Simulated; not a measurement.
# Ba2Er4Co2O10, PBEsol: a self-consistent calculation at fixed positions

Program: an electronic-structure code (development build), plane waves with its own PAW datasets. The cell is strained, with displaced atoms. It was generated, and needn't be a real material.

## Input

Lengths are in Å, energies in eV and positions fractional. Keys for the starting density, mixing and convergence are left out.

```yaml
crystal:
  lattice:
    - [1.922019, 2.873848, 5.725936]
    - [7.504312, 0.045762, 0.036961]
    - [1.865494, 2.887233, -5.714217]
  atoms:
    - { symbol: Ba, position: [0.979907, 0.029516, 0.013789] }
    - { symbol: Ba, position: [0.02331, 0.497214, 0.997651] }
    - { symbol: Er, position: [0.709163, 0.250135, 0.259331] }
    - { symbol: Er, position: [0.762918, 0.725, 0.303994] }
    - { symbol: Er, position: [0.282628, 0.265311, 0.715522] }
    - { symbol: Er, position: [0.319891, 0.771349, 0.727229] }
    - { symbol: Co, position: [0.479817, 0.005248, 0.528941] }
    - { symbol: Co, position: [0.493491, 0.542102, 0.472805] }
    - { symbol: O, position: [0.49059, 0.267992, 0.522077] }
    - { symbol: O, position: [0.510995, 0.742312, 0.500427] }
    - { symbol: O, position: [0.142708, 0.101701, 0.463272] }
    - { symbol: O, position: [0.13027, 0.623712, 0.404425] }
    - { symbol: O, position: [0.567159, 0.368235, 0.862728] }
    - { symbol: O, position: [0.554984, 0.907562, 0.896822] }
    - { symbol: O, position: [0.888584, 0.379214, 0.601104] }
    - { symbol: O, position: [0.890436, 0.865801, 0.594763] }
    - { symbol: O, position: [0.416428, 0.100978, 0.076924] }
    - { symbol: O, position: [0.374158, 0.615917, 0.075788] }
kpoints:
  mp_grid: { grid: [4, 3, 4], shift: [0.0, 0.0, 0.0] }
magnetization:
  spin_polarized: false
scf:
  occupations: { method: fermi_dirac }
  lower_state_search: "off"
hamiltonian:
  pseudopotentials: { kind: paw }
  xc: pbesol
basis:
  ecutwfc: 420
```

## Result

- Free energy: -75424.5825 eV per cell, -4190.2546 eV per atom (its zero depends on the PAW datasets)
- Energy extrapolated to zero smearing: -75423.3932 eV per cell
- Valence electrons: 202
- k-points at the start of the run: 26
- Spin: not polarised

Electrons near each atom are the smooth valence density's integral over a sphere (radii in Å: Ba 1.40, Er 1.40, Co 1.39, O 0.95). The spheres may overlap, only waves up to 11 Å⁻¹ are summed, and the values aren't ionic charges.

| Atom | Electrons |
|---|---|
| Ba 1 | 7.38 |
| Ba 2 | 7.38 |
| Er 3 | 20.13 |
| Er 4 | 20.33 |
| Er 5 | 20.60 |
| Er 6 | 20.40 |
| Co 7 | 16.90 |
| Co 8 | 17.74 |
| O 9 | 5.63 |
| O 10 | 5.83 |
| O 11 | 5.71 |
| O 12 | 5.66 |
| O 13 | 5.67 |
| O 14 | 5.70 |
| O 15 | 5.62 |
| O 16 | 5.54 |
| O 17 | 5.65 |
| O 18 | 5.62 |

Long-wave Fourier components of the smooth valence density, as its integral over the cell times exp(-iG·r), in electrons:

| h k l | d, Å | Re | Im |
|---|---|---|---|
| 0 1 0 | 6.245 | -1.38 | 2.00 |
| 1 0 -1 | 5.720 | -30.7 | 11.0 |
| 1 1 0 | 5.545 | -3.21 | -3.61 |
| 0 1 1 | 5.513 | 4.75 | -0.16 |
| 0 0 1 | 5.134 | -42.5 | 5.44 |
| 1 0 0 | 5.124 | -45.9 | -5.00 |
| 1 1 -1 | 4.238 | -2.34 | 14.5 |
| 1 -1 -1 | 4.198 | -2.89 | 6.02 |
| 1 2 0 | 3.575 | -7.84 | -2.97 |
| 0 2 1 | 3.555 | -26.6 | 3.28 |
| 1 1 1 | 3.425 | 12.2 | -0.20 |
| 2 1 -1 | 3.275 | 7.86 | -6.03 |
| 0 1 -1 | 3.257 | -0.88 | -14.4 |
| 1 -1 -2 | 3.254 | 3.66 | -2.62 |

This state isn't known to be the ground state.
